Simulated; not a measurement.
# H2Br2, PBE: a self-consistent calculation at fixed positions

Program: an electronic-structure code (development build), plane waves with its own PAW datasets. The cell matches entry 1538548 of the Crystallography Open Database, at 1.022 times its volume per atom.

## Input

Lengths are in Å, energies in eV and positions fractional. Keys for the starting density, mixing and convergence are left out.

```yaml
crystal:
  lattice:
    - [-2.739862, 0.0, 3.082345]
    - [0.0, -5.654995, 0.0]
    - [2.739862, 0.0, 3.082345]
  atoms:
    - { symbol: H, position: [0.925, 0.821, 0.075] }
    - { symbol: H, position: [0.075, 0.321, 0.925] }
    - { symbol: Br, position: [0.75, 0.0, 0.25] }
    - { symbol: Br, position: [0.25, 0.5, 0.75] }
kpoints:
  mp_grid: { grid: [5, 3, 5], shift: [0.5, 0.0, 0.5] }
magnetization:
  spin_polarized: false
scf:
  occupations: { method: fermi_dirac }
  lower_state_search: "off"
hamiltonian:
  pseudopotentials: { kind: paw }
  xc: pbe
basis:
  ecutwfc: 420
```

## Result

- Free energy: -5598.9882 eV per cell, -1399.7471 eV per atom (its zero depends on the PAW datasets)
- Energy extrapolated to zero smearing: -5598.9882 eV per cell
- Valence electrons: 16
- k-points at the start of the run: 18
- Spin: not polarised

Electrons near each atom are the smooth valence density's integral over a sphere (radii in Å: H 0.66, Br 1.40). The spheres may overlap, only waves up to 11 Å⁻¹ are summed, and the values aren't ionic charges.

| Atom | Electrons |
|---|---|
| H 1 | 0.73 |
| H 2 | 0.73 |
| Br 3 | 6.23 |
| Br 4 | 6.23 |

Long-wave Fourier components of the smooth valence density, as its integral over the cell times exp(-iG·r), in electrons:

| h k l | d, Å | Re | Im |
|---|---|---|---|
| 1 0 0 | 4.096 | 1.29 | 0.00 |
| 0 0 1 | 4.096 | 1.29 | 0.00 |
| 0 1 1 | 3.317 | 0.55 | -6.98 |
| 0 1 -1 | 3.317 | -0.55 | 6.98 |
| 1 1 0 | 3.317 | -0.55 | 6.98 |
| 1 -1 0 | 3.317 | 0.55 | 6.98 |
| 1 0 1 | 3.082 | 6.91 | 0.00 |
| 0 2 0 | 2.828 | 4.52 | 0.96 |
| 1 0 -1 | 2.740 | -4.20 | 0.00 |
| 1 1 -1 | 2.466 | -0.53 | 0.42 |
| 1 -1 -1 | 2.466 | 0.53 | 0.42 |
| 0 2 1 | 2.327 | -0.48 | 0.49 |
| 0 2 -1 | 2.327 | -0.48 | 0.49 |
| 1 2 0 | 2.327 | -0.48 | 0.49 |

This state isn't known to be the ground state.
